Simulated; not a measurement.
# Bi2N2I2, PBE: a self-consistent calculation at fixed positions

Program: an electronic-structure code (development build), plane waves with its own PAW datasets. The cell is a known structure type with other elements put in, at an estimated volume. It was generated, and needn't be a real material.

## Input

Lengths are in Å, energies in eV and positions fractional. Keys for the starting density, mixing and convergence are left out.

```yaml
crystal:
  lattice:
    - [4.037665, 0.0, 0.0]
    - [0.0, 4.037665, 0.0]
    - [0.0, 0.0, 9.249647]
  atoms:
    - { symbol: Bi, position: [0.0, 0.5, 0.132] }
    - { symbol: Bi, position: [0.5, 0.0, 0.868] }
    - { symbol: "N", position: [0.0, 0.0, 0.0] }
    - { symbol: "N", position: [0.5, 0.5, 0.0] }
    - { symbol: I, position: [0.0, 0.5, 0.668] }
    - { symbol: I, position: [0.5, 0.0, 0.332] }
kpoints:
  mp_grid: { grid: [5, 5, 2], shift: [0.0, 0.0, 0.5] }
magnetization:
  spin_polarized: false
scf:
  occupations: { method: fermi_dirac, width: 0.0893 }
  lower_state_search: "off"
hamiltonian:
  pseudopotentials: { kind: paw }
  xc: pbe
basis:
  ecutwfc: 420
```

## Result

- Free energy: -40584.0867 eV per cell, -6764.0144 eV per atom (its zero depends on the PAW datasets)
- Energy extrapolated to zero smearing: -40583.9979 eV per cell
- Valence electrons: 74
- k-points at the start of the run: 6
- Spin: not polarised

Electrons near each atom are the smooth valence density's integral over a sphere (radii in Å: Bi 1.40, N 1.02, I 1.40). The spheres may overlap, only waves up to 11 Å⁻¹ are summed, and the values aren't ionic charges.

| Atom | Electrons |
|---|---|
| Bi 1 | 12.71 |
| Bi 2 | 12.71 |
| N 3 | 4.67 |
| N 4 | 4.67 |
| I 5 | 15.05 |
| I 6 | 15.05 |

Long-wave Fourier components of the smooth valence density, as its integral over the cell times exp(-iG·r), in electrons:

| h k l | d, Å | Re | Im |
|---|---|---|---|
| 0 0 1 | 9.250 | 12.5 | 0.00 |
| 0 0 2 | 4.625 | -7.10 | 0.00 |
| 0 1 1 | 3.700 | 0.00 | -6.66 |
| 0 1 -1 | 3.700 | 0.00 | 6.66 |
| 1 0 1 | 3.700 | 0.00 | 6.66 |
| 1 0 -1 | 3.700 | 0.00 | -6.66 |
| 0 0 3 | 3.083 | 14.7 | 0.00 |
| 0 1 2 | 3.042 | 0.00 | 33.3 |
| 0 1 -2 | 3.042 | 0.00 | -33.3 |
| 1 0 2 | 3.042 | 0.00 | -33.3 |
| 1 0 -2 | 3.042 | 0.00 | 33.3 |
| 1 1 0 | 2.855 | -27.6 | 0.00 |
| 1 -1 0 | 2.855 | -27.6 | 0.00 |
| 1 1 1 | 2.728 | 5.86 | 0.00 |

This state isn't known to be the ground state.
